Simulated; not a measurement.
# SmAg2In, r2SCAN: a self-consistent calculation at fixed positions

Program: an electronic-structure code (development build), plane waves with its own PAW datasets. The cell is a known structure type with other elements put in, then strained and with its atoms displaced. It was generated, and needn't be a real material.

## Input

Lengths are in Å, energies in eV and positions fractional. Keys for the starting density, mixing and convergence are left out.

```yaml
crystal:
  lattice:
    - [0.001125, 3.484552, 3.5535]
    - [3.537278, 0.005614, 3.549011]
    - [3.546303, 3.489088, -0.003411]
  atoms:
    - { symbol: Sm, position: [0.520982, 0.495142, 0.492741] }
    - { symbol: Ag, position: [0.215235, 0.262558, 0.266002] }
    - { symbol: Ag, position: [0.744496, 0.735831, 0.75575] }
    - { symbol: In, position: [0.988654, 0.028987, 0.000808] }
kpoints:
  mp_grid: { grid: [5, 5, 5], shift: [0.0, 0.5, 0.0] }
magnetization:
  spin_polarized: false
scf:
  occupations: { method: fermi_dirac, width: 0.0195 }
  lower_state_search: standard
hamiltonian:
  pseudopotentials: { kind: paw }
  xc: r2scan
basis:
  ecutwfc: 500
```

## Result

- Free energy: -29074.0453 eV per cell, -7268.5113 eV per atom (its zero depends on the PAW datasets)
- Energy extrapolated to zero smearing: -29074.0391 eV per cell
- Valence electrons: 67
- k-points at the start of the run: 63
- Spin: not polarised

Electrons near each atom are the smooth valence density's integral over a sphere (radii in Å: Sm 1.40, Ag 1.40, In 1.40). The spheres may overlap, only waves up to 11 Å⁻¹ are summed, and the values aren't ionic charges.

| Atom | Electrons |
|---|---|
| Sm 1 | 13.74 |
| Ag 2 | 18.14 |
| Ag 3 | 18.13 |
| In 4 | 11.47 |

Long-wave Fourier components of the smooth valence density, as its integral over the cell times exp(-iG·r), in electrons:

| h k l | d, Å | Re | Im |
|---|---|---|---|
| 0 0 1 | 4.078 | -2.53 | -0.49 |
| 1 1 1 | 4.072 | -0.89 | -0.43 |
| 1 0 0 | 4.071 | 1.25 | 2.49 |
| 0 1 0 | 4.064 | -4.25 | -2.06 |
| 1 1 0 | 3.553 | -9.36 | -5.69 |
| 0 1 1 | 3.541 | -9.43 | 0.93 |
| 1 0 1 | 3.484 | -9.44 | -1.91 |
| 1 0 -1 | 2.511 | 34.4 | 3.41 |
| 1 2 1 | 2.505 | 34.6 | -0.54 |
| 2 1 1 | 2.488 | 34.2 | 2.48 |
| 0 1 -1 | 2.487 | 34.6 | 0.38 |
| 1 1 2 | 2.487 | 34.7 | -0.93 |
| 1 -1 0 | 2.480 | 33.9 | 2.99 |
| 1 1 -1 | 2.140 | 0.19 | 0.45 |

This state isn't known to be the ground state.
